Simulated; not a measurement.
# NaLi5Sn4, BLYP: a self-consistent calculation at fixed positions

Program: an electronic-structure code (development build), plane waves with its own PAW datasets. The cell is a slab in vacuum. It was generated, and needn't be a real material.

## Input

Lengths are in Å, energies in eV and positions fractional. Keys for the starting density, mixing and convergence are left out.

```yaml
crystal:
  lattice:
    - [4.71923, 0.0, 0.0]
    - [-2.417792, -4.082595, 0.0]
    - [0.0, 0.0, 20.468902]
  atoms:
    - { symbol: Na, position: [0.882148, 0.165507, 0.490081] }
    - { symbol: Li, position: [0.491465, 0.498126, 0.121421] }
    - { symbol: Li, position: [0.167635, 0.836334, 0.148236] }
    - { symbol: Sn, position: [0.52593, 0.507579, 0.394314] }
    - { symbol: Sn, position: [0.509374, 0.501146, 0.253987] }
    - { symbol: Li, position: [0.167443, 0.834982, 0.017017] }
    - { symbol: Sn, position: [0.826535, 0.168942, 0.069635] }
    - { symbol: Li, position: [0.186761, 0.841547, 0.336347] }
    - { symbol: Sn, position: [0.849217, 0.162593, 0.211084] }
    - { symbol: Li, position: [0.218828, 0.840771, 0.451099] }
kpoints:
  mp_grid: { grid: [5, 5, 1], shift: [0.0, 0.5, 0.0] }
magnetization:
  spin_polarized: false
scf:
  occupations: { method: fermi_dirac }
  lower_state_search: "off"
hamiltonian:
  pseudopotentials: { kind: paw }
  xc: blyp
basis:
  ecutwfc: 420
```

## Result

- Free energy: -26677.6157 eV per cell, -2667.7616 eV per atom (its zero depends on the PAW datasets)
- Energy extrapolated to zero smearing: -26677.5429 eV per cell
- Valence electrons: 80
- k-points at the start of the run: 13
- Spin: not polarised

Electrons near each atom are the smooth valence density's integral over a sphere (radii in Å: Na 1.40, Li 1.40, Sn 1.40). The spheres may overlap, only waves up to 11 Å⁻¹ are summed, and the values aren't ionic charges.

| Atom | Electrons |
|---|---|
| Na 1 | 8.25 |
| Li 2 | 2.70 |
| Li 3 | 2.62 |
| Sn 4 | 12.30 |
| Sn 5 | 12.39 |
| Li 6 | 2.47 |
| Sn 7 | 12.32 |
| Li 8 | 2.56 |
| Sn 9 | 12.38 |
| Li 10 | 2.63 |

Long-wave Fourier components of the smooth valence density, as the integral over the cell of the density times exp(-iG·r), in electrons:

| h k l | d, Å | Re | Im |
|---|---|---|---|
| 0 0 1 | 20.469 | -1.77 | -50.3 |
| 0 0 2 | 10.235 | -1.53 | -3.76 |
| 0 0 3 | 6.823 | -7.79 | -9.64 |
| 0 0 4 | 5.117 | 10.1 | 4.68 |
| 1 -1 0 | 4.111 | 6.61 | 16.7 |
| 0 0 5 | 4.094 | 4.63 | -20.5 |
| 0 1 0 | 4.083 | -4.07 | -16.3 |
| 1 0 0 | 4.061 | -2.97 | 16.7 |
| 1 -1 1 | 4.030 | -2.44 | -5.83 |
| 1 -1 -1 | 4.030 | -18.9 | 12.3 |
| 0 1 1 | 4.004 | 0.32 | 4.03 |
| 0 1 -1 | 4.004 | 17.1 | -11.9 |
| 1 0 1 | 3.983 | 17.2 | 11.7 |
| 1 0 -1 | 3.983 | -1.89 | -3.92 |

This state isn't known to be the ground state.
